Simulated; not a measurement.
# Co6MgP4, PBE: a self-consistent calculation at fixed positions

Program: an electronic-structure code (development build), plane waves with its own PAW datasets. The cell is a slab in vacuum. It was generated, and needn't be a real material.

## Input

Lengths are in Å, energies in eV and positions fractional. Keys for the starting density, mixing and convergence are left out.

```yaml
crystal:
  lattice:
    - [7.559248, 0.0, 0.0]
    - [-2.994397, -5.954583, 0.0]
    - [0.0, 0.0, 14.510989]
  atoms:
    - { symbol: Co, position: [0.488218, 0.939416, 0.021264] }
    - { symbol: Co, position: [0.200245, 0.608385, 0.099708] }
    - { symbol: Co, position: [0.490073, 0.547569, 0.017661] }
    - { symbol: Co, position: [0.872713, 0.636657, 0.054943] }
    - { symbol: Co, position: [0.572921, 0.295531, 0.130106] }
    - { symbol: Co, position: [0.879106, 0.238334, 0.052613] }
    - { symbol: Mg, position: [0.146954, 0.073129, 0.112456] }
    - { symbol: P, position: [0.42077, 0.480245, 0.178937] }
    - { symbol: P, position: [0.757507, 0.882797, 0.093602] }
    - { symbol: P, position: [0.43023, 0.942342, 0.175887] }
    - { symbol: P, position: [0.903231, 0.45359, 0.180755] }
kpoints:
  mp_grid: { grid: [3, 3, 1], shift: [0.5, 0.5, 0.0] }
magnetization:
  spin_polarized: false
scf:
  occupations: { method: fermi_dirac }
  lower_state_search: "off"
hamiltonian:
  pseudopotentials: { kind: paw }
  xc: pbe
basis:
  ecutwfc: 420
```

## Result

- Free energy: -35696.3669 eV per cell, -3245.1243 eV per atom (its zero depends on the PAW datasets)
- Energy extrapolated to zero smearing: -35696.0510 eV per cell
- Valence electrons: 132
- k-points at the start of the run: 5
- Spin: not polarised

Electrons near each atom are the smooth valence density's integral over a sphere (radii in Å: Co 1.39, Mg 1.40, P 1.39). The spheres may overlap, only waves up to 11 Å⁻¹ are summed, and the values aren't ionic charges.

| Atom | Electrons |
|---|---|
| Co 1 | 16.42 |
| Co 2 | 16.60 |
| Co 3 | 16.33 |
| Co 4 | 16.62 |
| Co 5 | 16.96 |
| Co 6 | 16.59 |
| Mg 7 | 8.78 |
| P 8 | 4.45 |
| P 9 | 4.63 |
| P 10 | 4.46 |
| P 11 | 4.50 |

Long-wave Fourier components of the smooth valence density, as its integral over the cell times exp(-iG·r), in electrons:

| h k l | d, Å | Re | Im |
|---|---|---|---|
| 0 0 1 | 14.511 | 107 | -59.2 |
| 0 0 2 | 7.255 | 55.3 | -81.9 |
| 1 0 0 | 6.753 | -16.7 | 7.68 |
| 1 0 1 | 6.123 | -13.3 | 12.3 |
| 1 0 -1 | 6.123 | -13.0 | 4.86 |
| 1 -1 0 | 5.999 | -18.0 | -1.39 |
| 0 1 0 | 5.955 | -19.2 | -0.02 |
| 1 -1 1 | 5.544 | -21.4 | 12.0 |
| 1 -1 -1 | 5.544 | -6.69 | -7.03 |
| 0 1 1 | 5.509 | -21.0 | 13.3 |
| 0 1 -1 | 5.509 | -8.69 | -6.41 |
| 1 0 2 | 4.943 | -5.88 | 11.0 |
| 1 0 -2 | 4.943 | -8.60 | 9.87 |
| 0 0 3 | 4.837 | 12.8 | -68.4 |

This state isn't known to be the ground state.
